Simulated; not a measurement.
# Pd2ThGe2, PBE with spin-orbit coupling: a self-consistent calculation at fixed positions

Program: an electronic-structure code (development build), plane waves with its own PAW datasets. The cell is a known structure type with other elements put in, at an estimated volume. It was generated, and needn't be a real material.

## Input

Lengths are in Å, energies in eV and positions fractional. Keys for the starting density, mixing and convergence are left out.

```yaml
crystal:
  lattice:
    - [0.0, 4.318885, 0.0]
    - [4.318885, 0.0, 0.0]
    - [2.159443, 2.159443, -5.076691]
  atoms:
    - { symbol: Pd, position: [0.75, 0.25, 0.5], spin: 1, spin_axis: [0.3645, 0.3645, -0.8569] }
    - { symbol: Pd, position: [0.25, 0.75, 0.5], spin: 1, spin_axis: [0.3645, 0.3645, -0.8569] }
    - { symbol: Th, position: [0.0, 0.0, 0.0] }
    - { symbol: Ge, position: [0.375, 0.375, 0.25] }
    - { symbol: Ge, position: [0.625, 0.625, 0.75] }
kpoints:
  mp_grid: { grid: [5, 5, 4], shift: [0.0, 0.0, 0.0] }
magnetization:
  noncollinear: true
  spin_orbit: true
scf:
  occupations: { method: fermi_dirac }
hamiltonian:
  pseudopotentials: { kind: paw_fr }
  xc: pbe
basis:
  ecutwfc: 420
```

## Result

- Free energy: -35850.9510 eV per cell, -7170.1902 eV per atom (its zero depends on the PAW datasets)
- Energy extrapolated to zero smearing: -35850.9111 eV per cell
- Valence electrons: 76
- k-points at the start of the run: 33
- Spin: spinor wavefunctions, with every site's spin moment under 0.01 μB

Electrons near each atom are the smooth valence density's integral over a sphere (radii in Å: Pd 1.40, Th 1.40, Ge 1.40). The spheres may overlap, only waves up to 11 Å⁻¹ are summed, and the values aren't ionic charges.

| Atom | Electrons |
|---|---|
| Pd 1 | 17.52 |
| Pd 2 | 17.52 |
| Th 3 | 8.44 |
| Ge 4 | 13.25 |
| Ge 5 | 13.25 |

Long-wave Fourier components of the smooth valence density, as its integral over the cell times exp(-iG·r), in electrons:

| h k l | d, Å | Re | Im |
|---|---|---|---|
| 0 0 1 | 5.077 | -22.9 | 0.00 |
| 0 1 1 | 3.974 | -9.72 | 0.00 |
| 1 0 1 | 3.974 | -9.72 | 0.00 |
| 0 1 0 | 3.974 | -9.72 | 0.00 |
| 1 0 0 | 3.974 | -9.72 | 0.00 |
| 1 -1 0 | 3.054 | -0.28 | 0.00 |
| 1 1 1 | 3.054 | -0.28 | 0.00 |
| 0 1 2 | 2.664 | 15.6 | 0.00 |
| 1 0 2 | 2.664 | 15.6 | 0.00 |
| 0 1 -1 | 2.664 | 15.6 | 0.00 |
| 1 0 -1 | 2.664 | 15.6 | 0.00 |
| 1 1 2 | 2.617 | 23.3 | 0.00 |
| 1 -1 1 | 2.617 | 23.3 | 0.00 |
| 1 -1 -1 | 2.617 | 23.3 | 0.00 |

This state isn't known to be the ground state.
